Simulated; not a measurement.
# K2EuAlH6, PBE: a self-consistent calculation at fixed positions

Program: an electronic-structure code (development build), plane waves with its own PAW datasets. The cell is a known structure type with other elements put in, at an estimated volume. It was generated, and needn't be a real material.

## Input

Lengths are in Å, energies in eV and positions fractional. Keys for the starting density, mixing and convergence are left out.

```yaml
crystal:
  lattice:
    - [0.0, 3.99498206, 3.99498206]
    - [3.99498206, 0.0, 3.99498206]
    - [3.99498206, 3.99498206, 0.0]
  atoms:
    - { symbol: K, position: [0.25, 0.25, 0.25] }
    - { symbol: K, position: [0.75, 0.75, 0.75] }
    - { symbol: Eu, position: [0.5, 0.5, 0.5] }
    - { symbol: Al, position: [0.0, 0.0, 0.0] }
    - { symbol: H, position: [0.7775, 0.2225, 0.2225] }
    - { symbol: H, position: [0.2225, 0.7775, 0.2225] }
    - { symbol: H, position: [0.2225, 0.7775, 0.7775] }
    - { symbol: H, position: [0.7775, 0.2225, 0.7775] }
    - { symbol: H, position: [0.2225, 0.2225, 0.7775] }
    - { symbol: H, position: [0.7775, 0.7775, 0.2225] }
kpoints:
  mp_grid: { grid: [4, 4, 4], shift: [0.0, 0.0, 0.0] }
magnetization:
  spin_polarized: true
scf:
  occupations: { method: fermi_dirac }
hamiltonian:
  pseudopotentials: { kind: paw }
  xc: pbe
basis:
  ecutwfc: 420
```

## Result

- Free energy: -12475.8827 eV per cell, -1247.5883 eV per atom (its zero depends on the PAW datasets)
- Energy extrapolated to zero smearing: -12475.8395 eV per cell
- Valence electrons: 44
- k-points at the start of the run: 8
- Spin: collinear
- Total spin moment of the cell: about 7.7 μB

Electrons near each atom are the smooth valence density's integral over a sphere (radii in Å: K 1.40, Eu 1.40, Al 1.40, H 0.66). The spheres may overlap, only waves up to 11 Å⁻¹ are summed, and the values aren't ionic charges. The spin moments are the program's own, from other spheres that don't overlap.

| Atom | Electrons | Spin moment, μB |
|---|---|---|
| K 1 | 7.91 | 0.04 |
| K 2 | 7.91 | 0.04 |
| Eu 3 | 15.02 | 6.54 |
| Al 4 | 2.38 | 0.00 |
| H 5 | 0.70 | 0.00 |
| H 6 | 0.70 | 0.00 |
| H 7 | 0.70 | 0.00 |
| H 8 | 0.70 | 0.00 |
| H 9 | 0.70 | 0.00 |
| H 10 | 0.70 | 0.00 |

Long-wave Fourier components of the smooth valence density, as its integral over the cell times exp(-iG·r), in electrons:

| h k l | d, Å | Re | Im |
|---|---|---|---|
| 0 1 0 | 4.613 | -10.5 | 0.00 |
| 1 0 0 | 4.613 | -10.5 | 0.00 |
| 1 1 1 | 4.613 | -10.5 | 0.00 |
| 0 0 1 | 4.613 | -10.5 | 0.00 |
| 0 1 1 | 3.995 | 2.58 | 0.00 |
| 1 0 1 | 3.995 | 2.58 | 0.00 |
| 1 1 0 | 3.995 | 2.58 | 0.00 |
| 1 2 1 | 2.825 | 17.8 | 0.00 |
| 2 1 1 | 2.825 | 17.8 | 0.00 |
| 0 1 -1 | 2.825 | 17.8 | 0.00 |
| 1 0 -1 | 2.825 | 17.8 | 0.00 |
| 1 1 2 | 2.825 | 17.8 | 0.00 |
| 1 -1 0 | 2.825 | 17.8 | 0.00 |
| 0 1 2 | 2.409 | -8.01 | 0.00 |

This state isn't known to be the ground state.
